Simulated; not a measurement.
# I4Nd2C4, r2SCAN: a self-consistent calculation at fixed positions

Program: an electronic-structure code (development build), plane waves with its own PAW datasets. The cell is a known structure type with other elements put in, at an estimated volume. It was generated, and needn't be a real material.

## Input

Lengths are in Å, energies in eV and positions fractional. Keys for the starting density, mixing and convergence are left out.

```yaml
crystal:
  lattice:
    - [7.332657, 0.0, 0.0]
    - [0.0, 7.332657, 0.0]
    - [0.0, 0.0, 4.78285]
  atoms:
    - { symbol: I, position: [0.3626, 0.8626, 0.5] }
    - { symbol: I, position: [0.1374, 0.3626, 0.5] }
    - { symbol: I, position: [0.6374, 0.1374, 0.5] }
    - { symbol: I, position: [0.8626, 0.6374, 0.5] }
    - { symbol: Nd, position: [0.0, 0.0, 0.0] }
    - { symbol: Nd, position: [0.5, 0.5, 0.0] }
    - { symbol: C, position: [0.1611, 0.6611, 0.5] }
    - { symbol: C, position: [0.3389, 0.1611, 0.5] }
    - { symbol: C, position: [0.8389, 0.3389, 0.5] }
    - { symbol: C, position: [0.6611, 0.8389, 0.5] }
kpoints:
  mp_grid: { grid: [3, 3, 4], shift: [0.5, 0.5, 0.5] }
magnetization:
  spin_polarized: false
scf:
  occupations: { method: fermi_dirac }
  lower_state_search: standard
hamiltonian:
  pseudopotentials: { kind: paw }
  xc: r2scan
basis:
  ecutwfc: 500
```

## Result

- Free energy: -45780.2627 eV per cell, -4578.0263 eV per atom (its zero depends on the PAW datasets)
- Energy extrapolated to zero smearing: -45779.8320 eV per cell
- Valence electrons: 112
- k-points at the start of the run: 18 (the crystal's symmetry wasn't imposed)
- Spin: not polarised

Electrons near each atom are the smooth valence density's integral over a sphere (radii in Å: I 1.40, Nd 1.40, C 1.06). The spheres may overlap, only waves up to 11 Å⁻¹ are summed, and the values aren't ionic charges.

| Atom | Electrons |
|---|---|
| I 1 | 15.36 |
| I 2 | 15.36 |
| I 3 | 15.36 |
| I 4 | 15.36 |
| Nd 5 | 11.42 |
| Nd 6 | 11.42 |
| C 7 | 3.72 |
| C 8 | 3.71 |
| C 9 | 3.72 |
| C 10 | 3.71 |

Long-wave Fourier components of the smooth valence density, as its integral over the cell times exp(-iG·r), in electrons:

| h k l | d, Å | Re | Im |
|---|---|---|---|
| 1 1 0 | 5.185 | -6.67 | 0.00 |
| 1 -1 0 | 5.185 | -6.68 | 0.00 |
| 0 0 1 | 4.783 | -47.3 | 0.00 |
| 0 2 0 | 3.666 | 3.87 | 0.00 |
| 2 0 0 | 3.666 | 3.87 | 0.00 |
| 1 1 1 | 3.516 | 37.6 | 0.00 |
| 1 1 -1 | 3.516 | 37.6 | 0.00 |
| 1 -1 1 | 3.516 | 37.6 | 0.00 |
| 1 -1 -1 | 3.516 | 37.6 | 0.00 |
| 1 2 0 | 3.279 | 24.4 | 0.00 |
| 1 -2 0 | 3.279 | -24.4 | 0.00 |
| 2 1 0 | 3.279 | -24.4 | 0.00 |
| 2 -1 0 | 3.279 | 24.4 | 0.00 |
| 0 2 1 | 2.910 | 22.9 | 0.00 |

This state isn't known to be the ground state.
